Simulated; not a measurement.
# SnH6K2O6, RPBE: a self-consistent calculation at fixed positions

Program: an electronic-structure code (development build), plane waves with its own PAW datasets. The cell is a known structure type with other elements put in, at an estimated volume, with no exact symmetry. It was generated, and needn't be a real material.

## Input

Lengths are in Å, energies in eV and positions fractional. Keys for the starting density, mixing and convergence are left out.

```yaml
crystal:
  lattice:
    - [3.29925712, 1.94533161, 4.28984994]
    - [-3.25928316, 1.96582701, 4.25017879]
    - [0.03773676, -3.78296848, 4.21333631]
  atoms:
    - { symbol: Sn, position: [0.999447, 0.002023, 0.012017] }
    - { symbol: H, position: [0.23658, 0.354967, 0.800892] }
    - { symbol: H, position: [0.809702, 0.242722, 0.351778] }
    - { symbol: H, position: [0.358707, 0.798663, 0.236435] }
    - { symbol: H, position: [0.763685, 0.647514, 0.194064] }
    - { symbol: H, position: [0.202743, 0.767847, 0.630407] }
    - { symbol: H, position: [0.643268, 0.203142, 0.762565] }
    - { symbol: K, position: [0.280768, 0.30189, 0.284322] }
    - { symbol: K, position: [0.702724, 0.717432, 0.718482] }
    - { symbol: O, position: [0.29596, 0.1753, 0.787068] }
    - { symbol: O, position: [0.795984, 0.290264, 0.172466] }
    - { symbol: O, position: [0.171321, 0.804433, 0.28962] }
    - { symbol: O, position: [0.68882, 0.826022, 0.209452] }
    - { symbol: O, position: [0.208025, 0.701767, 0.816493] }
    - { symbol: O, position: [0.819117, 0.207998, 0.689151] }
kpoints:
  mp_grid: { grid: [4, 4, 4], shift: [0.0, 0.0, 0.0] }
magnetization:
  spin_polarized: false
scf:
  occupations: { method: cold, width: 0.1905 }
  lower_state_search: "off"
hamiltonian:
  pseudopotentials: { kind: paw }
  xc: rpbe
basis:
  ecutwfc: 420
```

## Result

- Free energy: -12632.4354 eV per cell, -842.1624 eV per atom (its zero depends on the PAW datasets)
- Energy extrapolated to zero smearing: -12632.4354 eV per cell
- Valence electrons: 74
- k-points at the start of the run: 36
- Spin: not polarised

Electrons near each atom are the smooth valence density's integral over a sphere (radii in Å: Sn 1.40, H 0.66, K 1.40, O 0.95). The spheres may overlap, only waves up to 11 Å⁻¹ are summed, and the values aren't ionic charges.

| Atom | Electrons |
|---|---|
| Sn 1 | 12.75 |
| H 2 | 1.03 |
| H 3 | 1.02 |
| H 4 | 0.96 |
| H 5 | 1.04 |
| H 6 | 0.97 |
| H 7 | 1.08 |
| K 8 | 7.86 |
| K 9 | 7.86 |
| O 10 | 5.85 |
| O 11 | 5.90 |
| O 12 | 5.88 |
| O 13 | 5.84 |
| O 14 | 5.82 |
| O 15 | 5.84 |

Long-wave Fourier components of the smooth valence density, as its integral over the cell times exp(-iG·r), in electrons:

| h k l | d, Å | Re | Im |
|---|---|---|---|
| 1 0 0 | 5.227 | 11.7 | -0.20 |
| 0 1 0 | 5.210 | 12.4 | -0.16 |
| 0 0 1 | 5.194 | 11.9 | -0.78 |
| 1 1 0 | 4.308 | 8.77 | -0.53 |
| 1 0 1 | 4.255 | 8.23 | -1.47 |
| 1 1 1 | 4.250 | 11.5 | -1.17 |
| 0 1 1 | 4.198 | 8.08 | -0.41 |
| 0 1 -1 | 3.313 | 8.67 | 1.00 |
| 1 0 -1 | 3.295 | 8.44 | 1.17 |
| 1 -1 0 | 3.279 | 8.40 | 1.61 |
| 1 1 -1 | 2.811 | 5.54 | 0.57 |
| 2 1 1 | 2.804 | 4.49 | -1.74 |
| 1 -1 1 | 2.786 | 6.53 | -0.61 |
| 1 2 1 | 2.782 | 3.97 | -1.97 |

This state isn't known to be the ground state.
